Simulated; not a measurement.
# F3RbCa, LDA: a self-consistent calculation at fixed positions

Program: an electronic-structure code (development build), plane waves with its own PAW datasets. The cell is a slab in vacuum. It was generated, and needn't be a real material.

## Input

Lengths are in Å, energies in eV and positions fractional. Keys for the starting density, mixing and convergence are left out.

```yaml
crystal:
  lattice:
    - [4.349047, 0.0, 0.0]
    - [-0.073418, 4.505732, 0.0]
    - [0.0, 0.0, 18.75790633]
  atoms:
    - { symbol: F, position: [0.999776, 0.514191, 0.44240875] }
    - { symbol: F, position: [0.523863, 0.965979, 0.43593848] }
    - { symbol: F, position: [0.526224, 0.493285, 0.55198353] }
    - { symbol: Rb, position: [0.023708, 0.004427, 0.56760041] }
    - { symbol: Ca, position: [0.465617, 0.485942, 0.43239959] }
kpoints:
  mp_grid: { grid: [4, 4, 1], shift: [0.0, 0.0, 0.0] }
magnetization:
  spin_polarized: false
scf:
  occupations: { method: fermi_dirac }
hamiltonian:
  pseudopotentials: { kind: paw }
  xc: lda
basis:
  ecutwfc: 420
efield:
  axis: 3
  dipole_correction: true
```

## Result

- Free energy: -7331.9773 eV per cell, -1466.3955 eV per atom (its zero depends on the PAW datasets)
- Energy extrapolated to zero smearing: -7331.9773 eV per cell
- Valence electrons: 40
- k-points at the start of the run: 10
- Spin: not polarised

Electrons near each atom are the smooth valence density's integral over a sphere (radii in Å: F 0.96, Rb 1.40, Ca 1.40). The spheres may overlap, only waves up to 11 Å⁻¹ are summed, and the values aren't ionic charges.

| Atom | Electrons |
|---|---|
| F 1 | 6.70 |
| F 2 | 6.67 |
| F 3 | 6.64 |
| Rb 4 | 7.41 |
| Ca 5 | 8.70 |

Long-wave Fourier components of the smooth valence density, as the integral over the cell of the density times exp(-iG·r), in electrons:

| h k l | d, Å | Re | Im |
|---|---|---|---|
| 0 0 1 | 18.758 | -36.6 | -3.42 |
| 0 0 2 | 9.379 | 27.1 | 6.18 |
| 0 0 3 | 6.253 | -14.1 | -7.76 |
| 0 0 4 | 4.689 | 0.49 | 7.88 |
| 0 1 0 | 4.506 | -7.75 | 0.89 |
| 0 1 1 | 4.381 | 8.03 | 2.20 |
| 0 1 -1 | 4.381 | 6.73 | -3.84 |
| 1 0 0 | 4.348 | -7.38 | -0.36 |
| 1 0 1 | 4.236 | 6.62 | 3.58 |
| 1 0 -1 | 4.236 | 7.05 | -3.04 |
| 0 1 2 | 4.061 | -7.47 | -4.52 |
| 0 1 -2 | 4.061 | -5.11 | 5.78 |
| 1 0 2 | 3.945 | -4.89 | -5.58 |
| 1 0 -2 | 3.945 | -5.71 | 5.51 |

This state isn't known to be the ground state.
